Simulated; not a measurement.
# ZnCa2N2, r2SCAN: a self-consistent calculation at fixed positions

Program: an electronic-structure code (development build), plane waves with its own PAW datasets. The cell is strained, with displaced atoms. It was generated, and needn't be a real material.

## Input

Lengths are in Å, energies in eV and positions fractional. Keys for the starting density, mixing and convergence are left out.

```yaml
crystal:
  lattice:
    - [-0.000661, 3.622052, -0.001111]
    - [3.643142, -0.000661, -0.003513]
    - [1.827445, 1.812658, -6.432989]
  atoms:
    - { symbol: Zn, position: [0.016173, 0.002215, 0.999671] }
    - { symbol: Ca, position: [0.345395, 0.3428, 0.322707] }
    - { symbol: Ca, position: [0.661761, 0.641666, 0.686664] }
    - { symbol: "N", position: [0.144348, 0.15915, 0.716742] }
    - { symbol: "N", position: [0.842292, 0.846452, 0.288342] }
kpoints:
  mp_grid: { grid: [5, 5, 3], shift: [0.5, 0.0, 0.5] }
magnetization:
  spin_polarized: false
scf:
  occupations: { method: fermi_dirac, width: 0.0311 }
  lower_state_search: "off"
hamiltonian:
  pseudopotentials: { kind: paw }
  xc: r2scan
basis:
  ecutwfc: 500
```

## Result

- Free energy: -7742.8222 eV per cell, -1548.5644 eV per atom (its zero depends on the PAW datasets)
- Energy extrapolated to zero smearing: -7742.8222 eV per cell
- Valence electrons: 42
- k-points at the start of the run: 38
- Spin: not polarised

Electrons near each atom are the smooth valence density's integral over a sphere (radii in Å: Zn 1.40, Ca 1.40, N 1.02). The spheres may overlap, only waves up to 11 Å⁻¹ are summed, and the values aren't ionic charges.

| Atom | Electrons |
|---|---|
| Zn 1 | 11.97 |
| Ca 2 | 8.50 |
| Ca 3 | 8.51 |
| N 4 | 4.82 |
| N 5 | 4.79 |

Long-wave Fourier components of the smooth valence density, as the integral over the cell of the density times exp(-iG·r), in electrons:

| h k l | d, Å | Re | Im |
|---|---|---|---|
| 0 0 1 | 6.431 | 1.66 | 0.26 |
| 0 1 1 | 3.507 | 8.41 | -0.41 |
| 0 1 0 | 3.503 | 6.07 | -0.57 |
| 1 0 1 | 3.487 | 7.56 | -0.41 |
| 1 0 0 | 3.486 | 6.80 | -0.57 |
| 0 0 2 | 3.215 | -6.13 | 0.72 |
| 0 1 2 | 2.779 | 13.0 | 0.10 |
| 0 1 -1 | 2.773 | 12.2 | 0.69 |
| 1 0 2 | 2.768 | 12.7 | -1.68 |
| 1 0 -1 | 2.766 | 12.4 | -1.11 |
| 1 -1 0 | 2.569 | 23.2 | -1.00 |
| 1 1 1 | 2.568 | 23.2 | -0.85 |
| 1 -1 -1 | 2.386 | 1.97 | -0.57 |
| 1 1 2 | 2.386 | 2.42 | -0.65 |

This state isn't known to be the ground state.
